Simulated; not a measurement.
# YRh3B, r2SCAN: a self-consistent calculation at fixed positions

Program: an electronic-structure code (development build), plane waves with its own PAW datasets. The cell matches entry 1511319 of the Crystallography Open Database, at 0.980 times its volume per atom.

## Input

Lengths are in Å, energies in eV and positions fractional. Keys for the starting density, mixing and convergence are left out.

```yaml
crystal:
  lattice:
    - [4.136242, 0.0, 0.0]
    - [0.0, 4.136242, 0.0]
    - [0.0, 0.0, 4.136242]
  atoms:
    - { symbol: "Y", position: [0.0, 0.0, 0.0] }
    - { symbol: Rh, position: [0.0, 0.5, 0.5] }
    - { symbol: Rh, position: [0.5, 0.0, 0.5] }
    - { symbol: Rh, position: [0.5, 0.5, 0.0] }
    - { symbol: B, position: [0.5, 0.5, 0.5] }
kpoints:
  mp_grid: { grid: [4, 4, 4], shift: [0.5, 0.5, 0.5] }
magnetization:
  spin_polarized: false
scf:
  occupations: { method: fermi_dirac }
  lower_state_search: "off"
hamiltonian:
  pseudopotentials: { kind: paw }
  xc: r2scan
basis:
  ecutwfc: 500
```

## Result

- Free energy: -23266.2788 eV per cell, -4653.2558 eV per atom (its zero depends on the PAW datasets)
- Energy extrapolated to zero smearing: -23266.2316 eV per cell
- Valence electrons: 65
- k-points at the start of the run: 4
- Spin: not polarised

Electrons near each atom are the smooth valence density's integral over a sphere (radii in Å: Y 1.40, Rh 1.40, B 1.15). The spheres may overlap, only waves up to 11 Å⁻¹ are summed, and the values aren't ionic charges.

| Atom | Electrons |
|---|---|
| Y 1 | 9.01 |
| Rh 2 | 16.59 |
| Rh 3 | 16.59 |
| Rh 4 | 16.59 |
| B 5 | 3.54 |

Long-wave Fourier components of the smooth valence density, as its integral over the cell times exp(-iG·r), in electrons:

| h k l | d, Å | Re | Im |
|---|---|---|---|
| 0 0 1 | 4.136 | -8.03 | 0.00 |
| 0 1 0 | 4.136 | -8.03 | 0.00 |
| 1 0 0 | 4.136 | -8.03 | 0.00 |
| 0 1 1 | 2.925 | -4.15 | 0.00 |
| 0 1 -1 | 2.925 | -4.15 | 0.00 |
| 1 0 1 | 2.925 | -4.15 | 0.00 |
| 1 0 -1 | 2.925 | -4.15 | 0.00 |
| 1 1 0 | 2.925 | -4.15 | 0.00 |
| 1 -1 0 | 2.925 | -4.15 | 0.00 |
| 1 1 1 | 2.388 | 28.4 | 0.00 |
| 1 1 -1 | 2.388 | 28.4 | 0.00 |
| 1 -1 1 | 2.388 | 28.4 | 0.00 |
| 1 -1 -1 | 2.388 | 28.4 | 0.00 |
| 0 0 2 | 2.068 | 24.5 | 0.00 |

This state isn't known to be the ground state.
